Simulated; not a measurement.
# Ga8N8, PBE: a self-consistent calculation at fixed positions

Program: an electronic-structure code (development build), plane waves with its own PAW datasets. The cell is strained, with displaced atoms. It was generated, and needn't be a real material.

## Input

Lengths are in Å, energies in eV and positions fractional. Keys for the starting density, mixing and convergence are left out.

```yaml
crystal:
  lattice:
    - [4.647192, 2.738508, -0.113771]
    - [-3.071112, 5.430223, 0.282836]
    - [1.348537, 2.872414, 5.053895]
  atoms:
    - { symbol: Ga, position: [0.175607, 0.25305, 0.003599] }
    - { symbol: Ga, position: [0.175745, 0.737756, 0.99278] }
    - { symbol: Ga, position: [0.660241, 0.004221, 0.002341] }
    - { symbol: Ga, position: [0.66569, 0.501449, 0.987448] }
    - { symbol: Ga, position: [0.079673, 0.378888, 0.477902] }
    - { symbol: Ga, position: [0.073913, 0.872405, 0.495518] }
    - { symbol: Ga, position: [0.576496, 0.62859, 0.497857] }
    - { symbol: Ga, position: [0.585097, 0.120856, 0.493985] }
    - { symbol: "N", position: [0.480707, 0.901279, 0.383176] }
    - { symbol: "N", position: [0.463679, 0.397131, 0.36883] }
    - { symbol: "N", position: [0.974792, 0.153935, 0.385306] }
    - { symbol: "N", position: [0.991452, 0.655806, 0.366975] }
    - { symbol: "N", position: [0.38068, 0.545915, 0.879987] }
    - { symbol: "N", position: [0.407777, 0.033079, 0.874285] }
    - { symbol: "N", position: [0.895598, 0.281597, 0.880362] }
    - { symbol: "N", position: [0.895753, 0.788628, 0.87319] }
kpoints:
  mp_grid: { grid: [4, 3, 4], shift: [0.5, 0.0, 0.5] }
magnetization:
  spin_polarized: false
scf:
  occupations: { method: fermi_dirac }
  lower_state_search: "off"
hamiltonian:
  pseudopotentials: { kind: paw }
  xc: pbe
basis:
  ecutwfc: 420
```

## Result

- Free energy: -33340.1728 eV per cell, -2083.7608 eV per atom (its zero depends on the PAW datasets)
- Energy extrapolated to zero smearing: -33340.1728 eV per cell
- Valence electrons: 144
- k-points at the start of the run: 24
- Spin: not polarised

Electrons near each atom are the smooth valence density's integral over a sphere (radii in Å: Ga 1.40, N 1.02). The spheres may overlap, only waves up to 11 Å⁻¹ are summed, and the values aren't ionic charges.

| Atom | Electrons |
|---|---|
| Ga 1 | 13.12 |
| Ga 2 | 13.56 |
| Ga 3 | 13.40 |
| Ga 4 | 13.21 |
| Ga 5 | 13.55 |
| Ga 6 | 13.30 |
| Ga 7 | 13.15 |
| Ga 8 | 13.32 |
| N 9 | 5.18 |
| N 10 | 5.09 |
| N 11 | 5.20 |
| N 12 | 5.17 |
| N 13 | 5.26 |
| N 14 | 5.11 |
| N 15 | 5.05 |
| N 16 | 5.07 |

Long-wave Fourier components of the smooth valence density, as its integral over the cell times exp(-iG·r), in electrons:

| h k l | d, Å | Re | Im |
|---|---|---|---|
| 0 1 0 | 5.792 | -0.61 | 0.73 |
| 0 0 1 | 5.021 | 0.19 | -1.48 |
| 1 0 0 | 4.837 | -1.08 | -0.99 |
| 0 1 1 | 4.779 | -3.54 | -0.35 |
| 1 0 1 | 4.665 | -3.05 | -2.28 |
| 1 1 1 | 4.053 | 0.63 | 2.34 |
| 1 -1 0 | 4.024 | -2.12 | 2.88 |
| 1 1 0 | 3.464 | -0.76 | 2.50 |
| 1 -1 1 | 3.321 | 0.74 | -0.24 |
| 0 1 -1 | 3.242 | 0.34 | -0.86 |
| 0 2 1 | 3.050 | 1.58 | -1.46 |
| 1 -1 -1 | 2.986 | -2.28 | -0.33 |
| 1 1 2 | 2.914 | -0.05 | 0.09 |
| 1 0 -1 | 2.901 | -0.28 | 0.24 |

This state isn't known to be the ground state.
